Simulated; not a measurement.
# Ag4Hg2S4, r2SCAN: a self-consistent calculation at fixed positions

Program: an electronic-structure code (development build), plane waves with its own PAW datasets. The cell is a slab in vacuum. It was generated, and needn't be a real material.

## Input

Lengths are in Å, energies in eV and positions fractional. Keys for the starting density, mixing and convergence are left out.

```yaml
crystal:
  lattice:
    - [6.512941, 0.0, 0.0]
    - [0.260992, -8.030998, 0.0]
    - [0.0, 0.0, 20.2152398]
  atoms:
    - { symbol: Ag, position: [0.250783, 0.144606, 0.57799727] }
    - { symbol: Ag, position: [0.977589, 0.651212, 0.52930926] }
    - { symbol: Ag, position: [0.475348, 0.844323, 0.52757062] }
    - { symbol: Ag, position: [0.747819, 0.348016, 0.57952515] }
    - { symbol: Hg, position: [0.952359, 0.004698, 0.46007884] }
    - { symbol: Hg, position: [0.451281, 0.501942, 0.46278059] }
    - { symbol: S, position: [0.138176, 0.367826, 0.50133416] }
    - { symbol: S, position: [0.245251, 0.873875, 0.42047485] }
    - { symbol: S, position: [0.753794, 0.631986, 0.42274211] }
    - { symbol: S, position: [0.651107, 0.133344, 0.4997565] }
kpoints:
  mp_grid: { grid: [3, 3, 1], shift: [0.0, 0.5, 0.0] }
magnetization:
  spin_polarized: false
scf:
  occupations: { method: fermi_dirac }
  lower_state_search: "off"
hamiltonian:
  pseudopotentials: { kind: paw }
  xc: r2scan
efield:
  axis: 3
  dipole_correction: true
basis:
  ecutwfc: 500
```

## Result

- Free energy: -61690.2929 eV per cell, -6169.0293 eV per atom (its zero depends on the PAW datasets)
- Energy extrapolated to zero smearing: -61690.2575 eV per cell
- Valence electrons: 140
- k-points at the start of the run: 5
- Spin: not polarised

Electrons near each atom are the smooth valence density's integral over a sphere (radii in Å: Ag 1.40, Hg 1.40, S 1.32). The spheres may overlap, only waves up to 11 Å⁻¹ are summed, and the values aren't ionic charges.

| Atom | Electrons |
|---|---|
| Ag 1 | 17.90 |
| Ag 2 | 17.91 |
| Ag 3 | 17.88 |
| Ag 4 | 17.89 |
| Hg 5 | 18.72 |
| Hg 6 | 18.58 |
| S 7 | 5.25 |
| S 8 | 5.22 |
| S 9 | 5.14 |
| S 10 | 5.30 |

Long-wave Fourier components of the smooth valence density, as its integral over the cell times exp(-iG·r), in electrons:

| h k l | d, Å | Re | Im |
|---|---|---|---|
| 0 0 1 | 20.215 | -131 | 9.32 |
| 0 0 2 | 10.108 | 105 | -16.0 |
| 0 1 0 | 8.031 | 0.38 | 0.20 |
| 0 1 1 | 7.464 | 11.7 | -2.60 |
| 0 1 -1 | 7.464 | -12.2 | -1.80 |
| 0 0 3 | 6.738 | -71.0 | 18.2 |
| 1 0 0 | 6.510 | 0.34 | -0.12 |
| 0 1 2 | 6.288 | -19.3 | 8.20 |
| 0 1 -2 | 6.288 | 19.1 | 6.85 |
| 1 0 1 | 6.196 | -0.32 | -0.16 |
| 1 0 -1 | 6.196 | -0.15 | 0.52 |
| 1 0 2 | 5.473 | -0.02 | 0.23 |
| 1 0 -2 | 5.473 | -0.09 | -0.89 |
| 0 1 3 | 5.162 | 19.6 | -15.1 |

This state isn't known to be the ground state.
